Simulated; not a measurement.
# Er8Ir2, PBE: a self-consistent calculation at fixed positions

Program: an electronic-structure code (development build), plane waves with its own PAW datasets. The cell is a known structure type with other elements put in, at an estimated volume. It was generated, and needn't be a real material.

## Input

Lengths are in Å, energies in eV and positions fractional. Keys for the starting density, mixing and convergence are left out.

```yaml
crystal:
  lattice:
    - [-4.31490903, 4.31490903, 3.96605147]
    - [4.31490903, -4.31490903, 3.96605147]
    - [4.31490903, 4.31490903, -3.96605147]
  atoms:
    - { symbol: Er, position: [0.2351, 0.9308, 0.3043] }
    - { symbol: Er, position: [0.6808, 0.8765, 0.1957] }
    - { symbol: Er, position: [0.6265, 0.9308, 0.6957] }
    - { symbol: Er, position: [0.6808, 0.4851, 0.8043] }
    - { symbol: Er, position: [0.5149, 0.3192, 0.1957] }
    - { symbol: Er, position: [0.0692, 0.7649, 0.6957] }
    - { symbol: Er, position: [0.1235, 0.3192, 0.8043] }
    - { symbol: Er, position: [0.0692, 0.3735, 0.3043] }
    - { symbol: Ir, position: [0.0, 0.0, 0.0] }
    - { symbol: Ir, position: [0.75, 0.25, 0.5] }
kpoints:
  mp_grid: { grid: [3, 3, 3], shift: [0.0, 0.0, 0.0] }
magnetization:
  spin_polarized: true
scf:
  occupations: { method: fermi_dirac }
hamiltonian:
  pseudopotentials: { kind: paw }
  xc: pbe
basis:
  ecutwfc: 420
```

## Result

- Free energy: -120572.5817 eV per cell, -12057.2582 eV per atom (its zero depends on the PAW datasets)
- Energy extrapolated to zero smearing: -120571.9786 eV per cell
- Valence electrons: 210
- k-points at the start of the run: 6
- Spin: collinear

Electrons near each atom are the smooth valence density's integral over a sphere (radii in Å: Er 1.40, Ir 1.40). The spheres may overlap, only waves up to 11 Å⁻¹ are summed, and the values aren't ionic charges. The spin moments are the program's own, from other spheres that don't overlap.

| Atom | Electrons | Spin moment, μB |
|---|---|---|
| Er 1 | 20.00 | 2.48 |
| Er 2 | 20.00 | 2.48 |
| Er 3 | 20.00 | 2.48 |
| Er 4 | 20.00 | 2.48 |
| Er 5 | 20.00 | 2.48 |
| Er 6 | 20.00 | 2.48 |
| Er 7 | 20.00 | 2.48 |
| Er 8 | 20.00 | 2.48 |
| Ir 9 | 16.20 | 0.02 |
| Ir 10 | 16.20 | 0.02 |

Long-wave Fourier components of the smooth valence density, as its integral over the cell times exp(-iG·r), in electrons:

| h k l | d, Å | Re | Im |
|---|---|---|---|
| 0 1 0 | 5.840 | 16.4 | -16.4 |
| 0 1 -1 | 5.840 | 16.4 | 16.4 |
| 1 0 0 | 5.840 | 16.4 | 16.4 |
| 1 0 -1 | 5.840 | 16.4 | -16.4 |
| 1 -1 -1 | 4.315 | 41.9 | 0.00 |
| 1 -1 1 | 4.315 | 41.9 | 0.00 |
| 0 1 1 | 3.470 | -14.5 | -14.5 |
| 1 -2 0 | 3.470 | -14.5 | 14.5 |
| 0 1 -2 | 3.470 | -14.5 | 14.5 |
| 1 0 1 | 3.470 | -14.5 | 14.5 |
| 1 0 -2 | 3.470 | -14.5 | -14.5 |
| 1 -2 1 | 3.470 | -14.5 | -14.5 |
| 2 -1 0 | 3.470 | -14.5 | 14.5 |
| 2 -1 -1 | 3.470 | -14.5 | -14.5 |

This state isn't known to be the ground state. An open f shell has many self-consistent states, and a run often ends in a higher one.
